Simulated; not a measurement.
# Cs3La, r2SCAN: a self-consistent calculation at fixed positions

Program: an electronic-structure code (development build), plane waves with its own PAW datasets. The cell is a known structure type with other elements put in, at an estimated volume. It was generated, and needn't be a real material.

## Input

Lengths are in Å, energies in eV and positions fractional. Keys for the starting density, mixing and convergence are left out.

```yaml
crystal:
  lattice:
    - [5.393714, 0.0, 0.0]
    - [0.0, 5.393714, 0.0]
    - [0.0, 0.0, 5.393714]
  atoms:
    - { symbol: Cs, position: [0.0, 0.5, 0.5] }
    - { symbol: Cs, position: [0.5, 0.0, 0.5] }
    - { symbol: Cs, position: [0.5, 0.5, 0.0] }
    - { symbol: La, position: [0.0, 0.0, 0.0] }
kpoints:
  mp_grid: { grid: [4, 4, 4], shift: [0.0, 0.0, 0.0] }
magnetization:
  spin_polarized: false
scf:
  occupations: { method: fermi_dirac }
  lower_state_search: "off"
hamiltonian:
  pseudopotentials: { kind: paw }
  xc: r2scan
basis:
  ecutwfc: 500
```

## Result

- Free energy: -23318.0617 eV per cell, -5829.5154 eV per atom (its zero depends on the PAW datasets)
- Energy extrapolated to zero smearing: -23317.9198 eV per cell
- Valence electrons: 38
- k-points at the start of the run: 10
- Spin: not polarised

Electrons near each atom are the smooth valence density's integral over a sphere (radii in Å: Cs 1.40, La 1.40). The spheres may overlap, only waves up to 11 Å⁻¹ are summed, and the values aren't ionic charges.

| Atom | Electrons |
|---|---|
| Cs 1 | 6.75 |
| Cs 2 | 6.75 |
| Cs 3 | 6.75 |
| La 4 | 8.29 |

Long-wave Fourier components of the smooth valence density, as its integral over the cell times exp(-iG·r), in electrons:

| h k l | d, Å | Re | Im |
|---|---|---|---|
| 0 0 1 | 5.394 | 1.71 | 0.00 |
| 0 1 0 | 5.394 | 1.71 | 0.00 |
| 1 0 0 | 5.394 | 1.71 | 0.00 |
| 0 1 1 | 3.814 | 1.14 | 0.00 |
| 0 1 -1 | 3.814 | 1.14 | 0.00 |
| 1 0 1 | 3.814 | 1.14 | 0.00 |
| 1 0 -1 | 3.814 | 1.14 | 0.00 |
| 1 1 0 | 3.814 | 1.14 | 0.00 |
| 1 -1 0 | 3.814 | 1.14 | 0.00 |
| 1 1 1 | 3.114 | 13.5 | 0.00 |
| 1 1 -1 | 3.114 | 13.5 | 0.00 |
| 1 -1 1 | 3.114 | 13.5 | 0.00 |
| 1 -1 -1 | 3.114 | 13.5 | 0.00 |
| 0 0 2 | 2.697 | 10.3 | 0.00 |

This state isn't known to be the ground state.
